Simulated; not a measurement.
# Gd2Cu2, r2SCAN: a self-consistent calculation at fixed positions

Program: an electronic-structure code (development build), plane waves with its own PAW datasets. The cell is a slab in vacuum. It was generated, and needn't be a real material.

## Input

Lengths are in Å, energies in eV and positions fractional. Keys for the starting density, mixing and convergence are left out.

```yaml
crystal:
  lattice:
    - [3.482169, 0.0, 0.0]
    - [0.006615, -3.464269, 0.0]
    - [0.0, 0.0, 22.48455147]
  atoms:
    - { symbol: Gd, position: [0.476296, 0.498024, 0.37803734] }
    - { symbol: Gd, position: [0.475078, 0.514411, 0.53710885] }
    - { symbol: Cu, position: [0.03603, 0.018277, 0.47040679] }
    - { symbol: Cu, position: [0.033406, 0.985342, 0.62196266] }
kpoints:
  mp_grid: { grid: [5, 5, 1], shift: [0.5, 0.0, 0.0] }
magnetization:
  spin_polarized: false
scf:
  occupations: { method: fermi_dirac }
hamiltonian:
  pseudopotentials: { kind: paw }
  xc: r2scan
efield:
  axis: 3
  dipole_correction: true
basis:
  ecutwfc: 500
```

## Result

- Free energy: -31937.4567 eV per cell, -7984.3642 eV per atom (its zero depends on the PAW datasets)
- Energy extrapolated to zero smearing: -31937.3431 eV per cell
- Valence electrons: 74
- k-points at the start of the run: 13
- Spin: not polarised

Electrons near each atom are the smooth valence density's integral over a sphere (radii in Å: Gd 1.40, Cu 1.40). The spheres may overlap, only waves up to 11 Å⁻¹ are summed, and the values aren't ionic charges.

| Atom | Electrons |
|---|---|
| Gd 1 | 15.84 |
| Gd 2 | 15.91 |
| Cu 3 | 18.50 |
| Cu 4 | 18.15 |

Long-wave Fourier components of the smooth valence density, as its integral over the cell times exp(-iG·r), in electrons:

| h k l | d, Å | Re | Im |
|---|---|---|---|
| 0 0 1 | 22.485 | -62.3 | 1.40 |
| 0 0 2 | 11.242 | 34.1 | -2.41 |
| 0 0 3 | 7.495 | -5.04 | 2.23 |
| 0 0 4 | 5.621 | -10.5 | -0.31 |
| 0 0 5 | 4.497 | 8.16 | -2.79 |
| 0 0 6 | 3.747 | 5.74 | 5.55 |
| 1 0 0 | 3.482 | 7.11 | -10.3 |
| 0 1 0 | 3.464 | 7.47 | 0.57 |
| 1 0 1 | 3.441 | -5.37 | 21.7 |
| 1 0 -1 | 3.441 | -7.01 | -4.13 |
| 0 1 1 | 3.424 | -8.15 | 12.9 |
| 0 1 -1 | 3.424 | -4.85 | -13.3 |
| 1 0 2 | 3.326 | 2.88 | -20.6 |
| 1 0 -2 | 3.326 | 4.97 | 10.6 |

This state isn't known to be the ground state.
